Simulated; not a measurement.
# MgRh6Re4, a composed functional: a self-consistent calculation at fixed positions

Program: an electronic-structure code (development build), plane waves with its own PAW datasets. The cell is a known structure type with other elements put in, at an estimated volume. It was generated, and needn't be a real material.

## Input

Lengths are in Å, energies in eV and positions fractional. Keys for the starting density, mixing and convergence are left out.

```yaml
crystal:
  lattice:
    - [3.432815, 5.945809, 0.0]
    - [-3.432815, 5.945809, 0.0]
    - [0.0, 0.0, 3.410625]
  atoms:
    - { symbol: Mg, position: [0.0, 0.0, 0.0] }
    - { symbol: Rh, position: [0.5346, 0.9308, 0.0] }
    - { symbol: Rh, position: [0.9308, 0.5346, 0.0] }
    - { symbol: Rh, position: [0.5346, 0.5346, 0.0] }
    - { symbol: Rh, position: [0.1939, 0.6122, 0.5] }
    - { symbol: Rh, position: [0.6122, 0.1939, 0.5] }
    - { symbol: Rh, position: [0.1939, 0.1939, 0.5] }
    - { symbol: Re, position: [0.3333, 0.3334, 0.0] }
    - { symbol: Re, position: [0.8133, 0.3734, 0.5] }
    - { symbol: Re, position: [0.3734, 0.8133, 0.5] }
    - { symbol: Re, position: [0.8133, 0.8133, 0.5] }
kpoints:
  mp_grid: { grid: [3, 3, 5], shift: [0.0, 0.0, 0.5] }
magnetization:
  spin_polarized: false
scf:
  occupations: { method: gaussian, width: 0.3 }
  lower_state_search: "off"
hamiltonian:
  pseudopotentials: { kind: paw }
  xc: { exchange: r2scan, correlation: pbe }
basis:
  ecutwfc: 500
```

## Result

- Free energy: -83915.7687 eV per cell, -7628.7062 eV per atom (its zero depends on the PAW datasets)
- Energy extrapolated to zero smearing: -83915.5620 eV per cell
- Valence electrons: 172
- k-points at the start of the run: 12
- Spin: not polarised

Electrons near each atom are the smooth valence density's integral over a sphere (radii in Å: Mg 1.40, Rh 1.40, Re 1.40). The spheres may overlap, only waves up to 11 Å⁻¹ are summed, and the values aren't ionic charges.

| Atom | Electrons |
|---|---|
| Mg 1 | 9.37 |
| Rh 2 | 17.42 |
| Rh 3 | 17.42 |
| Rh 4 | 17.42 |
| Rh 5 | 17.44 |
| Rh 6 | 17.44 |
| Rh 7 | 17.44 |
| Re 8 | 14.93 |
| Re 9 | 14.73 |
| Re 10 | 14.73 |
| Re 11 | 14.73 |

Long-wave Fourier components of the smooth valence density, as its integral over the cell times exp(-iG·r), in electrons:

| h k l | d, Å | Re | Im |
|---|---|---|---|
| 0 1 0 | 5.946 | -13.2 | -2.27 |
| 1 1 0 | 5.946 | -13.1 | 2.27 |
| 1 0 0 | 5.946 | -13.1 | -2.27 |
| 1 2 0 | 3.433 | -6.90 | -0.01 |
| 1 -1 0 | 3.433 | -6.90 | 0.01 |
| 2 1 0 | 3.433 | -6.90 | 0.00 |
| 0 0 1 | 3.411 | -11.3 | 0.00 |
| 0 2 0 | 2.973 | 3.04 | 1.84 |
| 2 2 0 | 2.973 | 3.03 | -1.83 |
| 2 0 0 | 2.973 | 3.03 | 1.83 |
| 0 1 1 | 2.958 | -8.03 | 5.76 |
| 0 1 -1 | 2.958 | -8.03 | 5.76 |
| 1 0 1 | 2.958 | -8.02 | 5.76 |
| 1 0 -1 | 2.958 | -8.02 | 5.76 |

This state isn't known to be the ground state.
